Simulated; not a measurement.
# CsP3Zn4, PBE: a self-consistent calculation at fixed positions

Program: an electronic-structure code (development build), plane waves with its own PAW datasets. The cell is a crystal's, with a point defect. It was generated, and needn't be a real material.

## Input

Lengths are in Å, energies in eV and positions fractional. Keys for the starting density, mixing and convergence are left out.

```yaml
crystal:
  lattice:
    - [4.030032, -0.058998, -0.01884]
    - [-0.058998, 4.200616, 0.015919]
    - [-0.04765, 0.040263, 10.780879]
  atoms:
    - { symbol: Cs, position: [0.973087, 0.969439, 0.504391] }
    - { symbol: P, position: [0.433799, 0.464926, 0.26855] }
    - { symbol: P, position: [0.524796, 0.49153, 0.735833] }
    - { symbol: Zn, position: [0.991178, 0.970512, 0.994598] }
    - { symbol: Zn, position: [0.090247, 0.597441, 0.150858] }
    - { symbol: P, position: [0.611811, 0.012849, 0.120648] }
    - { symbol: Zn, position: [0.053542, 0.490935, 0.832389] }
    - { symbol: Zn, position: [0.428495, 0.062622, 0.837177] }
kpoints:
  mp_grid: { grid: [5, 4, 2], shift: [0.5, 0.5, 0.0] }
magnetization:
  spin_polarized: false
scf:
  occupations: { method: fermi_dirac }
  lower_state_search: "off"
hamiltonian:
  pseudopotentials: { kind: paw }
  xc: pbe
basis:
  ecutwfc: 420
```

## Result

- Free energy: -21211.9460 eV per cell, -2651.4932 eV per atom (its zero depends on the PAW datasets)
- Energy extrapolated to zero smearing: -21211.8888 eV per cell
- Valence electrons: 72
- k-points at the start of the run: 20
- Spin: not polarised

Electrons near each atom are the smooth valence density's integral over a sphere (radii in Å: Cs 1.40, P 1.39, Zn 1.40). The spheres may overlap, only waves up to 11 Å⁻¹ are summed, and the values aren't ionic charges.

| Atom | Electrons |
|---|---|
| Cs 1 | 6.68 |
| P 2 | 4.62 |
| P 3 | 4.82 |
| Zn 4 | 11.71 |
| Zn 5 | 11.69 |
| P 6 | 4.51 |
| Zn 7 | 11.55 |
| Zn 8 | 11.50 |

Long-wave Fourier components of the smooth valence density, as its integral over the cell times exp(-iG·r), in electrons:

| h k l | d, Å | Re | Im |
|---|---|---|---|
| 0 0 1 | 10.780 | 24.4 | 7.98 |
| 0 0 2 | 5.390 | -4.00 | 5.37 |
| 0 1 0 | 4.199 | 2.56 | 2.98 |
| 1 0 0 | 4.029 | 15.1 | -10.1 |
| 0 1 1 | 3.923 | 10.2 | 5.91 |
| 0 1 -1 | 3.903 | -4.50 | -2.17 |
| 1 0 -1 | 3.785 | 7.14 | -1.12 |
| 1 0 1 | 3.763 | 10.6 | -9.92 |
| 0 0 3 | 3.593 | -21.9 | -2.80 |
| 0 1 2 | 3.324 | 27.9 | 7.78 |
| 0 1 -2 | 3.301 | 11.4 | -1.62 |
| 1 0 -2 | 3.241 | 9.95 | 11.3 |
| 1 0 2 | 3.213 | 15.8 | 1.39 |
| 1 -1 0 | 2.950 | -8.27 | -3.59 |

This state isn't known to be the ground state.
